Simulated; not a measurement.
# CsFe2Sb2, r2SCAN: a self-consistent calculation at fixed positions

Program: an electronic-structure code (development build), plane waves with its own PAW datasets. The cell is strained, with displaced atoms. It was generated, and needn't be a real material.

## Input

Lengths are in Å, energies in eV and positions fractional. Keys for the starting density, mixing and convergence are left out.

```yaml
crystal:
  lattice:
    - [-0.005248, 3.9514, 0.00213]
    - [3.936806, -0.005248, 0.001094]
    - [1.963787, 1.969197, -7.190351]
  atoms:
    - { symbol: Cs, position: [0.980874, 0.960781, 0.014483] }
    - { symbol: Fe, position: [0.741395, 0.233313, 0.500681] }
    - { symbol: Fe, position: [0.261529, 0.756263, 0.531316] }
    - { symbol: Sb, position: [0.372425, 0.353918, 0.260859] }
    - { symbol: Sb, position: [0.649988, 0.659057, 0.722443] }
kpoints:
  mp_grid: { grid: [5, 5, 3], shift: [0.5, 0.5, 0.0] }
magnetization:
  spin_polarized: false
scf:
  occupations: { method: methfessel_paxton, width: 0.0314 }
  lower_state_search: "off"
hamiltonian:
  pseudopotentials: { kind: paw }
  xc: r2scan
basis:
  ecutwfc: 500
```

## Result

- Free energy: -27652.9751 eV per cell, -5530.5950 eV per atom (its zero depends on the PAW datasets)
- Energy extrapolated to zero smearing: -27652.9749 eV per cell
- Valence electrons: 71
- k-points at the start of the run: 38
- Spin: not polarised

Electrons near each atom are the smooth valence density's integral over a sphere (radii in Å: Cs 1.40, Fe 1.40, Sb 1.40). The spheres may overlap, only waves up to 11 Å⁻¹ are summed, and the values aren't ionic charges.

| Atom | Electrons |
|---|---|
| Cs 1 | 6.80 |
| Fe 2 | 15.74 |
| Fe 3 | 15.80 |
| Sb 4 | 13.27 |
| Sb 5 | 13.48 |

Long-wave Fourier components of the smooth valence density, as its integral over the cell times exp(-iG·r), in electrons:

| h k l | d, Å | Re | Im |
|---|---|---|---|
| 0 0 1 | 7.192 | -25.8 | 2.17 |
| 1 0 0 | 3.811 | -10.8 | 1.50 |
| 1 0 1 | 3.809 | -5.94 | -0.07 |
| 0 1 0 | 3.798 | -6.03 | 1.63 |
| 0 1 1 | 3.797 | -15.7 | 0.78 |
| 0 0 2 | 3.596 | 8.41 | -7.73 |
| 1 0 -1 | 3.051 | 17.1 | -1.28 |
| 1 0 2 | 3.048 | 11.7 | 1.56 |
| 0 1 -1 | 3.043 | 19.1 | -0.42 |
| 0 1 2 | 3.042 | 22.5 | 0.05 |
| 1 -1 0 | 2.793 | -2.65 | 0.12 |
| 1 1 1 | 2.785 | -2.25 | 1.34 |
| 1 -1 -1 | 2.604 | 22.4 | 1.17 |
| 1 -1 1 | 2.603 | 19.5 | -3.49 |

This state isn't known to be the ground state.
